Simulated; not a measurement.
# F6TeK3, PBE: a self-consistent calculation at fixed positions

Program: an electronic-structure code (development build), plane waves with its own PAW datasets. The cell is disordered. It was generated, and needn't be a real material.

## Input

Lengths are in Å, energies in eV and positions fractional. Keys for the starting density, mixing and convergence are left out.

```yaml
crystal:
  lattice:
    - [6.479155, 0.016122, -0.024808]
    - [-0.600306, 5.221719, -0.275965]
    - [0.062871, 0.373024, 6.002024]
  atoms:
    - { symbol: F, position: [0.463914, 0.352178, 0.699036] }
    - { symbol: F, position: [0.565516, 0.139541, 0.065172] }
    - { symbol: F, position: [0.341468, 0.348806, 0.410867] }
    - { symbol: F, position: [0.604978, 0.736932, 0.198504] }
    - { symbol: F, position: [0.951266, 0.987505, 0.84354] }
    - { symbol: F, position: [0.678362, 0.522645, 0.982457] }
    - { symbol: Te, position: [0.202582, 0.944397, 0.293668] }
    - { symbol: K, position: [0.834531, 0.397694, 0.402031] }
    - { symbol: K, position: [0.124006, 0.487603, 0.912635] }
    - { symbol: K, position: [0.55817, 0.867725, 0.677773] }
kpoints:
  mp_grid: { grid: [3, 4, 3], shift: [0.5, 0.5, 0.5] }
magnetization:
  spin_polarized: false
scf:
  occupations: { method: fermi_dirac }
  lower_state_search: "off"
hamiltonian:
  pseudopotentials: { kind: paw }
  xc: pbe
basis:
  ecutwfc: 420
```

## Result

- Free energy: -16439.2153 eV per cell, -1643.9215 eV per atom (its zero depends on the PAW datasets)
- Energy extrapolated to zero smearing: -16439.0778 eV per cell
- Valence electrons: 85
- k-points at the start of the run: 18
- Spin: not polarised

Electrons near each atom are the smooth valence density's integral over a sphere (radii in Å: F 0.96, Te 1.40, K 1.40). The spheres may overlap, only waves up to 11 Å⁻¹ are summed, and the values aren't ionic charges.

| Atom | Electrons |
|---|---|
| F 1 | 6.57 |
| F 2 | 6.50 |
| F 3 | 6.53 |
| F 4 | 6.50 |
| F 5 | 6.59 |
| F 6 | 6.49 |
| Te 7 | 13.78 |
| K 8 | 7.80 |
| K 9 | 7.81 |
| K 10 | 7.84 |

Long-wave Fourier components of the smooth valence density, as its integral over the cell times exp(-iG·r), in electrons:

| h k l | d, Å | Re | Im |
|---|---|---|---|
| 1 0 0 | 6.439 | -12.0 | -1.51 |
| 0 0 1 | 6.014 | 4.35 | -6.47 |
| 0 1 0 | 5.230 | 0.52 | -2.76 |
| 1 0 1 | 4.412 | -4.82 | 8.21 |
| 1 0 -1 | 4.378 | 8.12 | 9.35 |
| 1 -1 0 | 4.301 | 6.36 | -9.11 |
| 0 1 1 | 3.964 | 2.38 | -1.08 |
| 0 1 -1 | 3.929 | -3.99 | 8.90 |
| 1 1 0 | 3.855 | 0.29 | -5.20 |
| 1 -1 -1 | 3.502 | 10.8 | -2.67 |
| 1 -1 1 | 3.495 | -13.3 | 6.27 |
| 1 1 1 | 3.262 | -16.4 | 2.69 |
| 1 1 -1 | 3.229 | 15.6 | 5.13 |
| 2 0 0 | 3.219 | 2.62 | -12.9 |

This state isn't known to be the ground state.
